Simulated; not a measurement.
# Al2Ag2H10, r2SCAN: a self-consistent calculation at fixed positions

Program: an electronic-structure code (development build), plane waves with its own PAW datasets. The cell is a known structure type with other elements put in, at an estimated volume. It was generated, and needn't be a real material.

## Input

Lengths are in Å, energies in eV and positions fractional. Keys for the starting density, mixing and convergence are left out.

```yaml
crystal:
  lattice:
    - [3.409909, 3.575857, 0.0]
    - [3.409909, -3.575857, 0.0]
    - [3.091757, 0.0, -6.345788]
  atoms:
    - { symbol: Al, position: [0.0, 0.0, 0.0] }
    - { symbol: Al, position: [0.0, 0.0, 0.5] }
    - { symbol: Ag, position: [0.5, 0.5, 0.0] }
    - { symbol: Ag, position: [0.5, 0.5, 0.5] }
    - { symbol: H, position: [0.962, 0.038, 0.75] }
    - { symbol: H, position: [0.038, 0.962, 0.25] }
    - { symbol: H, position: [0.3063, 0.2803, 0.3762] }
    - { symbol: H, position: [0.7197, 0.6937, 0.1238] }
    - { symbol: H, position: [0.6937, 0.7197, 0.6238] }
    - { symbol: H, position: [0.2803, 0.3063, 0.8762] }
    - { symbol: H, position: [0.207, 0.737, 0.552] }
    - { symbol: H, position: [0.263, 0.793, 0.948] }
    - { symbol: H, position: [0.793, 0.263, 0.448] }
    - { symbol: H, position: [0.737, 0.207, 0.052] }
kpoints:
  mp_grid: { grid: [4, 4, 3], shift: [0.0, 0.0, 0.0] }
magnetization:
  spin_polarized: false
scf:
  occupations: { method: fermi_dirac }
  lower_state_search: "off"
hamiltonian:
  pseudopotentials: { kind: paw }
  xc: r2scan
basis:
  ecutwfc: 500
```

## Result

- Free energy: -16444.0796 eV per cell, -1174.5771 eV per atom (its zero depends on the PAW datasets)
- Energy extrapolated to zero smearing: -16444.0529 eV per cell
- Valence electrons: 54
- k-points at the start of the run: 17
- Spin: not polarised

Electrons near each atom are the smooth valence density's integral over a sphere (radii in Å: Al 1.40, Ag 1.40, H 0.66). The spheres may overlap, only waves up to 11 Å⁻¹ are summed, and the values aren't ionic charges.

| Atom | Electrons |
|---|---|
| Al 1 | 2.28 |
| Al 2 | 2.28 |
| Ag 3 | 17.93 |
| Ag 4 | 17.93 |
| H 5 | 0.71 |
| H 6 | 0.71 |
| H 7 | 0.64 |
| H 8 | 0.64 |
| H 9 | 0.64 |
| H 10 | 0.64 |
| H 11 | 0.66 |
| H 12 | 0.66 |
| H 13 | 0.66 |
| H 14 | 0.66 |

Long-wave Fourier components of the smooth valence density, as its integral over the cell times exp(-iG·r), in electrons:

| h k l | d, Å | Re | Im |
|---|---|---|---|
| 0 1 0 | 4.655 | -27.5 | 0.00 |
| 1 0 0 | 4.655 | -27.5 | 0.00 |
| 0 1 1 | 4.542 | -0.34 | 0.00 |
| 1 0 1 | 4.542 | 0.34 | 0.00 |
| 1 -1 0 | 3.576 | 31.0 | 0.00 |
| 0 1 -1 | 3.270 | 0.95 | 0.00 |
| 1 0 -1 | 3.270 | -0.95 | 0.00 |
| 0 0 2 | 3.173 | 28.2 | 0.00 |
| 0 1 2 | 3.155 | -23.4 | 0.00 |
| 1 0 2 | 3.155 | -23.4 | 0.00 |
| 1 -1 1 | 3.115 | -0.82 | 0.00 |
| 1 -1 -1 | 3.115 | 0.82 | 0.00 |
| 1 1 0 | 3.065 | 28.2 | 0.00 |
| 1 1 2 | 2.940 | 25.2 | 0.00 |

This state isn't known to be the ground state.
